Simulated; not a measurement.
# YRh3B, LDA: a self-consistent calculation at fixed positions

Program: an electronic-structure code (development build), plane waves with its own PAW datasets. The cell matches entry 1511319 of the Crystallography Open Database, at 1.008 times its volume per atom.

## Input

Lengths are in Å, energies in eV and positions fractional. Keys for the starting density, mixing and convergence are left out.

```yaml
crystal:
  lattice:
    - [4.174526, 0.0, 0.0]
    - [0.0, 4.174526, 0.0]
    - [0.0, 0.0, 4.174526]
  atoms:
    - { symbol: "Y", position: [0.0, 0.0, 0.0] }
    - { symbol: Rh, position: [0.0, 0.5, 0.5] }
    - { symbol: Rh, position: [0.5, 0.0, 0.5] }
    - { symbol: Rh, position: [0.5, 0.5, 0.0] }
    - { symbol: B, position: [0.5, 0.5, 0.5] }
kpoints:
  mp_grid: { grid: [4, 4, 4], shift: [0.0, 0.0, 0.0] }
magnetization:
  spin_polarized: false
scf:
  occupations: { method: fermi_dirac }
  lower_state_search: "off"
hamiltonian:
  pseudopotentials: { kind: paw }
  xc: lda
basis:
  ecutwfc: 420
```

## Result

- Free energy: -22735.2169 eV per cell, -4547.0434 eV per atom (its zero depends on the PAW datasets)
- Energy extrapolated to zero smearing: -22735.1782 eV per cell
- Valence electrons: 65
- k-points at the start of the run: 10
- Spin: not polarised

Electrons near each atom are the smooth valence density's integral over a sphere (radii in Å: Y 1.40, Rh 1.40, B 1.15). The spheres may overlap, only waves up to 11 Å⁻¹ are summed, and the values aren't ionic charges.

| Atom | Electrons |
|---|---|
| Y 1 | 9.03 |
| Rh 2 | 16.50 |
| Rh 3 | 16.50 |
| Rh 4 | 16.50 |
| B 5 | 3.45 |

Long-wave Fourier components of the smooth valence density, as its integral over the cell times exp(-iG·r), in electrons:

| h k l | d, Å | Re | Im |
|---|---|---|---|
| 0 0 1 | 4.175 | -8.01 | 0.00 |
| 0 1 0 | 4.175 | -8.01 | 0.00 |
| 1 0 0 | 4.175 | -8.01 | 0.00 |
| 0 1 1 | 2.952 | -4.12 | 0.00 |
| 0 1 -1 | 2.952 | -4.12 | 0.00 |
| 1 0 1 | 2.952 | -4.12 | 0.00 |
| 1 0 -1 | 2.952 | -4.12 | 0.00 |
| 1 1 0 | 2.952 | -4.12 | 0.00 |
| 1 -1 0 | 2.952 | -4.12 | 0.00 |
| 1 1 1 | 2.410 | 28.7 | 0.00 |
| 1 1 -1 | 2.410 | 28.7 | 0.00 |
| 1 -1 1 | 2.410 | 28.7 | 0.00 |
| 1 -1 -1 | 2.410 | 28.7 | 0.00 |
| 0 0 2 | 2.087 | 24.9 | 0.00 |

This state isn't known to be the ground state.
